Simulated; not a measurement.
# Li4Be4B4O12Cl, PBEsol: a self-consistent calculation at fixed positions

Program: an electronic-structure code (development build), plane waves with its own PAW datasets. The cell is a crystal's, with a point defect. It was generated, and needn't be a real material.

## Input

Lengths are in Å, energies in eV and positions fractional. Keys for the starting density, mixing and convergence are left out.

```yaml
crystal:
  lattice:
    - [7.509378, -4.320921, 0.065797]
    - [2.400936, 4.250953, 0.013746]
    - [1.985073, 1.531813, 5.800833]
  atoms:
    - { symbol: Li, position: [0.380381, 0.513285, 0.161489] }
    - { symbol: Li, position: [0.873394, 0.985118, 0.174298] }
    - { symbol: Li, position: [0.11787, 0.999671, 0.836934] }
    - { symbol: Li, position: [0.629907, 0.494496, 0.844363] }
    - { symbol: Be, position: [0.176622, 0.910514, 0.35228] }
    - { symbol: Be, position: [0.678445, 0.409987, 0.337832] }
    - { symbol: Be, position: [0.328372, 0.599908, 0.647458] }
    - { symbol: Be, position: [0.822194, 0.104331, 0.660938] }
    - { symbol: B, position: [0.032186, 0.430012, 0.269127] }
    - { symbol: B, position: [0.542531, 0.94123, 0.28564] }
    - { symbol: B, position: [0.457126, 0.071269, 0.725019] }
    - { symbol: B, position: [0.966616, 0.576646, 0.724116] }
    - { symbol: O, position: [0.066192, 0.754073, 0.211529] }
    - { symbol: O, position: [0.560287, 0.263485, 0.209058] }
    - { symbol: O, position: [0.438955, 0.761884, 0.788913] }
    - { symbol: O, position: [0.929586, 0.246079, 0.788492] }
    - { symbol: O, position: [0.167868, 0.27526, 0.245134] }
    - { symbol: O, position: [0.674921, 0.757716, 0.272403] }
    - { symbol: O, position: [0.339638, 0.243361, 0.731686] }
    - { symbol: O, position: [0.837588, 0.731726, 0.725266] }
    - { symbol: O, position: [0.120886, 0.704871, 0.648607] }
    - { symbol: O, position: [0.630056, 0.203176, 0.671022] }
    - { symbol: O, position: [0.37279, 0.789792, 0.340869] }
    - { symbol: O, position: [0.876441, 0.307818, 0.341819] }
    - { symbol: Cl, position: [0.691292, 0.859149, 0.498319] }
kpoints:
  mp_grid: { grid: [2, 4, 3], shift: [0.5, 0.0, 0.0] }
magnetization:
  spin_polarized: false
scf:
  occupations: { method: fermi_dirac }
  lower_state_search: "off"
hamiltonian:
  pseudopotentials: { kind: paw }
  xc: pbesol
basis:
  ecutwfc: 420
```

## Result

- Free energy: -9594.1201 eV per cell, -383.7648 eV per atom (its zero depends on the PAW datasets)
- Energy extrapolated to zero smearing: -9594.0526 eV per cell
- Valence electrons: 111
- k-points at the start of the run: 12
- Spin: not polarised

Electrons near each atom are the smooth valence density's integral over a sphere (radii in Å: Li 1.40, Be 1.31, B 1.15, O 0.95, Cl 1.28). The spheres may overlap, only waves up to 11 Å⁻¹ are summed, and the values aren't ionic charges.

| Atom | Electrons |
|---|---|
| Li 1 | 3.16 |
| Li 2 | 3.35 |
| Li 3 | 2.94 |
| Li 4 | 3.32 |
| Be 5 | 3.26 |
| Be 6 | 3.38 |
| Be 7 | 3.12 |
| Be 8 | 3.53 |
| B 9 | 4.56 |
| B 10 | 4.25 |
| B 11 | 4.77 |
| B 12 | 4.76 |
| O 13 | 5.78 |
| O 14 | 5.83 |
| O 15 | 5.84 |
| O 16 | 5.79 |
| O 17 | 5.83 |
| O 18 | 6.00 |
| O 19 | 5.92 |
| O 20 | 5.94 |
| O 21 | 5.87 |
| O 22 | 5.77 |
| O 23 | 5.76 |
| O 24 | 5.87 |
| Cl 25 | 7.05 |

Long-wave Fourier components of the smooth valence density, as the integral over the cell of the density times exp(-iG·r), in electrons:

| h k l | d, Å | Re | Im |
|---|---|---|---|
| 1 0 0 | 8.532 | -1.92 | 6.61 |
| 0 0 1 | 5.787 | -13.9 | -0.15 |
| 1 0 1 | 5.229 | 0.80 | -6.16 |
| 0 1 0 | 4.527 | 2.02 | 4.31 |
| 0 1 1 | 4.468 | -2.24 | -4.10 |
| 1 0 -1 | 4.444 | 2.23 | -4.71 |
| 2 0 0 | 4.266 | 4.55 | -2.29 |
| 1 -1 0 | 4.125 | -6.62 | 3.01 |
| 1 1 1 | 4.064 | 2.72 | -1.83 |
| 1 1 0 | 3.885 | -2.21 | 2.05 |
| 1 -1 -1 | 3.860 | 0.43 | -2.57 |
| 2 0 1 | 3.760 | -4.55 | 2.87 |
| 2 -1 0 | 3.223 | -3.40 | 0.48 |
| 2 1 1 | 3.187 | -2.72 | 5.85 |

This state isn't known to be the ground state.
